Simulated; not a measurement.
# Zn2Sb2, r2SCAN: a self-consistent calculation at fixed positions

Program: an electronic-structure code (development build), plane waves with its own PAW datasets. The cell is a crystal's, with a point defect. It was generated, and needn't be a real material.

## Input

Lengths are in Å, energies in eV and positions fractional. Keys for the starting density, mixing and convergence are left out.

```yaml
crystal:
  lattice:
    - [4.534551, -0.00325, -0.007233]
    - [-2.27009, 3.920222, 0.000332]
    - [-0.011435, -0.005995, 7.163688]
  atoms:
    - { symbol: Zn, position: [0.67748, 0.314651, 0.353229] }
    - { symbol: Sb, position: [0.245948, 0.614743, 0.205043] }
    - { symbol: Sb, position: [0.738617, 0.38645, 0.718318] }
    - { symbol: Zn, position: [0.874291, 0.017111, 0.036438] }
kpoints:
  mp_grid: { grid: [5, 5, 3], shift: [0.0, 0.5, 0.0] }
magnetization:
  spin_polarized: false
scf:
  occupations: { method: fermi_dirac }
  lower_state_search: "off"
hamiltonian:
  pseudopotentials: { kind: paw }
  xc: r2scan
basis:
  ecutwfc: 500
```

## Result

- Free energy: -19647.4805 eV per cell, -4911.8701 eV per atom (its zero depends on the PAW datasets)
- Energy extrapolated to zero smearing: -19647.4252 eV per cell
- Valence electrons: 54
- k-points at the start of the run: 38
- Spin: not polarised

Electrons near each atom are the smooth valence density's integral over a sphere (radii in Å: Zn 1.40, Sb 1.40). The spheres may overlap, only waves up to 11 Å⁻¹ are summed, and the values aren't ionic charges.

| Atom | Electrons |
|---|---|
| Zn 1 | 11.17 |
| Sb 2 | 13.15 |
| Sb 3 | 12.86 |
| Zn 4 | 10.96 |

Long-wave Fourier components of the smooth valence density, as its integral over the cell times exp(-iG·r), in electrons:

| h k l | d, Å | Re | Im |
|---|---|---|---|
| 0 0 1 | 7.164 | 5.17 | -11.1 |
| 1 -1 0 | 3.927 | -13.9 | -0.43 |
| 1 0 0 | 3.922 | 2.02 | 15.2 |
| 0 1 0 | 3.919 | -10.4 | -9.65 |
| 0 0 2 | 3.582 | -12.0 | -4.52 |
| 1 -1 -1 | 3.447 | -2.51 | 10.5 |
| 1 0 -1 | 3.446 | 19.9 | -4.09 |
| 1 -1 1 | 3.441 | 19.0 | 18.7 |
| 0 1 -1 | 3.440 | 4.54 | 6.42 |
| 0 1 1 | 3.435 | 15.9 | 7.82 |
| 1 0 1 | 3.435 | -2.39 | -2.58 |
| 1 0 -2 | 2.650 | 11.7 | 8.12 |
| 1 -1 -2 | 2.649 | 5.48 | 10.4 |
| 0 1 -2 | 2.646 | 10.9 | 2.42 |

This state isn't known to be the ground state.
